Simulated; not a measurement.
# Au6Si2, r2SCAN: a self-consistent calculation at fixed positions

Program: an electronic-structure code (development build), plane waves with its own PAW datasets. The cell is a known structure type with other elements put in, at an estimated volume. It was generated, and needn't be a real material.

## Input

Lengths are in Å, energies in eV and positions fractional. Keys for the starting density, mixing and convergence are left out.

```yaml
crystal:
  lattice:
    - [5.536338, 0.0, 0.0]
    - [-2.768169, 4.794611, 0.0]
    - [-2.768169, 1.598204, 5.72051]
  atoms:
    - { symbol: Au, position: [0.75836, 0.90844, 0.2579] }
    - { symbol: Au, position: [0.09156, 0.59202, 0.2579] }
    - { symbol: Au, position: [0.40798, 0.24164, 0.2579] }
    - { symbol: Au, position: [0.24164, 0.09156, 0.7421] }
    - { symbol: Au, position: [0.90844, 0.40798, 0.7421] }
    - { symbol: Au, position: [0.59202, 0.75836, 0.7421] }
    - { symbol: Si, position: [0.05269, 0.94731, 0.15797] }
    - { symbol: Si, position: [0.94731, 0.05269, 0.84203] }
kpoints:
  mp_grid: { grid: [4, 4, 3], shift: [0.5, 0.5, 0.5] }
magnetization:
  spin_polarized: false
scf:
  occupations: { method: fermi_dirac }
  lower_state_search: "off"
hamiltonian:
  pseudopotentials: { kind: paw }
  xc: r2scan
basis:
  ecutwfc: 500
```

## Result

- Free energy: -80241.2038 eV per cell, -10030.1505 eV per atom (its zero depends on the PAW datasets)
- Energy extrapolated to zero smearing: -80241.1754 eV per cell
- Valence electrons: 122
- k-points at the start of the run: 24
- Spin: not polarised

Electrons near each atom are the smooth valence density's integral over a sphere (radii in Å: Au 1.40, Si 1.40). The spheres may overlap, only waves up to 11 Å⁻¹ are summed, and the values aren't ionic charges.

| Atom | Electrons |
|---|---|
| Au 1 | 18.17 |
| Au 2 | 18.18 |
| Au 3 | 18.18 |
| Au 4 | 18.17 |
| Au 5 | 18.18 |
| Au 6 | 18.18 |
| Si 7 | 8.39 |
| Si 8 | 8.39 |

Long-wave Fourier components of the smooth valence density, as its integral over the cell times exp(-iG·r), in electrons:

| h k l | d, Å | Re | Im |
|---|---|---|---|
| 0 0 1 | 5.721 | -1.67 | 0.00 |
| 0 1 0 | 4.618 | 6.35 | 0.00 |
| 1 0 0 | 4.618 | 6.35 | 0.00 |
| 1 -1 -1 | 4.618 | 6.35 | 0.00 |
| 0 1 1 | 4.186 | 6.10 | 0.00 |
| 1 0 -1 | 4.186 | 6.10 | 0.00 |
| 1 -1 0 | 4.186 | 6.09 | 0.00 |
| 0 1 -1 | 3.197 | -1.81 | 0.00 |
| 1 0 1 | 3.197 | -1.80 | 0.00 |
| 1 -1 -2 | 3.197 | -1.79 | 0.00 |
| 0 0 2 | 2.860 | -67.6 | 0.00 |
| 0 1 2 | 2.791 | -1.71 | 0.00 |
| 1 0 -2 | 2.791 | -1.71 | 0.00 |
| 1 -1 1 | 2.791 | -1.72 | 0.00 |

This state isn't known to be the ground state.
